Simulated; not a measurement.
# B3N6CaSr4, PBE: a self-consistent calculation at fixed positions

Program: an electronic-structure code (development build), plane waves with its own PAW datasets. The cell is a known structure type with other elements put in, at an estimated volume. It was generated, and needn't be a real material.

## Input

Lengths are in Å, energies in eV and positions fractional. Keys for the starting density, mixing and convergence are left out.

```yaml
crystal:
  lattice:
    - [-3.849167, 3.849167, 3.849167]
    - [3.849167, -3.849167, 3.849167]
    - [3.849167, 3.849167, -3.849167]
  atoms:
    - { symbol: B, position: [0.0, 0.5, 0.5] }
    - { symbol: B, position: [0.5, 0.0, 0.5] }
    - { symbol: B, position: [0.5, 0.5, 0.0] }
    - { symbol: "N", position: [0.0, 0.325, 0.325] }
    - { symbol: "N", position: [0.325, 0.0, 0.325] }
    - { symbol: "N", position: [0.0, 0.675, 0.675] }
    - { symbol: "N", position: [0.675, 0.0, 0.675] }
    - { symbol: "N", position: [0.325, 0.325, 0.0] }
    - { symbol: "N", position: [0.675, 0.675, 0.0] }
    - { symbol: Ca, position: [0.0, 0.0, 0.0] }
    - { symbol: Sr, position: [0.5, 0.5, 0.5] }
    - { symbol: Sr, position: [0.5, 0.0, 0.0] }
    - { symbol: Sr, position: [0.0, 0.0, 0.5] }
    - { symbol: Sr, position: [0.0, 0.5, 0.0] }
kpoints:
  mp_grid: { grid: [4, 4, 4], shift: [0.5, 0.5, 0.5] }
magnetization:
  spin_polarized: false
scf:
  occupations: { method: fermi_dirac }
  lower_state_search: "off"
hamiltonian:
  pseudopotentials: { kind: paw }
  xc: pbe
basis:
  ecutwfc: 420
```

## Result

- Free energy: -18780.2474 eV per cell, -1341.4462 eV per atom (its zero depends on the PAW datasets)
- Energy extrapolated to zero smearing: -18780.1715 eV per cell
- Valence electrons: 89
- k-points at the start of the run: 6
- Spin: not polarised

Electrons near each atom are the smooth valence density's integral over a sphere (radii in Å: B 1.15, N 1.02, Ca 1.40, Sr 1.40). The spheres may overlap, only waves up to 11 Å⁻¹ are summed, and the values aren't ionic charges.

| Atom | Electrons |
|---|---|
| B 1 | 4.35 |
| B 2 | 4.35 |
| B 3 | 4.35 |
| N 4 | 5.07 |
| N 5 | 5.07 |
| N 6 | 5.07 |
| N 7 | 5.07 |
| N 8 | 5.07 |
| N 9 | 5.07 |
| Ca 10 | 8.62 |
| Sr 11 | 8.06 |
| Sr 12 | 8.06 |
| Sr 13 | 8.06 |
| Sr 14 | 8.06 |

Long-wave Fourier components of the smooth valence density, as its integral over the cell times exp(-iG·r), in electrons:

| h k l | d, Å | Re | Im |
|---|---|---|---|
| 0 0 1 | 5.444 | 6.65 | 0.00 |
| 0 1 0 | 5.444 | 6.65 | 0.00 |
| 0 1 -1 | 5.444 | 6.65 | 0.00 |
| 1 0 0 | 5.444 | 6.65 | 0.00 |
| 1 0 -1 | 5.444 | 6.65 | 0.00 |
| 1 -1 0 | 5.444 | 6.65 | 0.00 |
| 1 1 -1 | 3.849 | -0.17 | 0.00 |
| 1 -1 1 | 3.849 | -0.17 | 0.00 |
| 1 -1 -1 | 3.849 | -0.17 | 0.00 |
| 0 1 1 | 3.143 | -6.53 | 0.00 |
| 0 1 -2 | 3.143 | -6.53 | 0.00 |
| 0 2 -1 | 3.143 | -6.53 | 0.00 |
| 1 0 1 | 3.143 | -6.53 | 0.00 |
| 1 0 -2 | 3.143 | -6.53 | 0.00 |

This state isn't known to be the ground state.
